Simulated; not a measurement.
# OSnF2, PBE: a self-consistent calculation at fixed positions

Program: an electronic-structure code (development build), plane waves with its own PAW datasets. The system is an isolated atom, molecule or cluster in a periodic box.

## Input

Lengths are in Å, energies in eV and positions fractional. Keys for the starting density, mixing and convergence are left out.

```yaml
crystal:
  lattice:
    - [15.002691, 0.0, 0.0]
    - [0.0, 14.990962, 0.0]
    - [0.0, 0.0, 12.733865]
  atoms:
    - { symbol: O, position: [0.605100249, 0.449741114, 0.465260095] }
    - { symbol: Sn, position: [0.490724638, 0.479332481, 0.500354831] }
    - { symbol: F, position: [0.468786834, 0.60479127, 0.534739905] }
    - { symbol: F, position: [0.394899751, 0.39520873, 0.503601994] }
kpoints:
  mp_grid: { grid: [1, 1, 1], shift: [0.0, 0.0, 0.0] }
magnetization:
  spin_polarized: false
scf:
  occupations: { method: fermi_dirac }
  lower_state_search: "off"
hamiltonian:
  pseudopotentials: { kind: paw }
  xc: pbe
basis:
  ecutwfc: 420
```

## Result

- Free energy: -8205.0494 eV per cell, -2051.2624 eV per atom (its zero depends on the PAW datasets)
- Energy extrapolated to zero smearing: -8205.0493 eV per cell
- Valence electrons: 34
- k-points at the start of the run: 1
- Spin: not polarised

Electrons near each atom are the smooth valence density's integral over a sphere (radii in Å: O 0.95, Sn 1.40, F 0.96). The spheres may overlap, only waves up to 11 Å⁻¹ are summed, and the values aren't ionic charges.

| Atom | Electrons |
|---|---|
| O 1 | 5.52 |
| Sn 2 | 12.72 |
| F 3 | 6.65 |
| F 4 | 6.67 |

Long-wave Fourier components of the smooth valence density, as its integral over the cell times exp(-iG·r), in electrons:

| h k l | d, Å | Re | Im |
|---|---|---|---|
| 1 0 0 | 15.003 | -30.4 | -2.60 |
| 0 1 0 | 14.991 | -30.0 | -3.61 |
| 0 0 1 | 12.734 | -32.9 | 0.36 |
| 1 1 0 | 10.604 | 26.2 | 3.86 |
| 1 -1 0 | 10.604 | 27.6 | -0.74 |
| 1 0 1 | 9.708 | 30.7 | 2.06 |
| 1 0 -1 | 9.708 | 28.2 | 3.21 |
| 0 1 1 | 9.705 | 27.7 | 3.49 |
| 0 1 -1 | 9.705 | 30.3 | 3.65 |
| 1 1 1 | 8.149 | -25.2 | -3.75 |
| 1 1 -1 | 8.149 | -25.3 | -4.08 |
| 1 -1 1 | 8.149 | -29.1 | 1.11 |
| 1 -1 -1 | 8.149 | -24.5 | 0.27 |
| 2 0 0 | 7.501 | 21.4 | 4.77 |

This state isn't known to be the ground state.
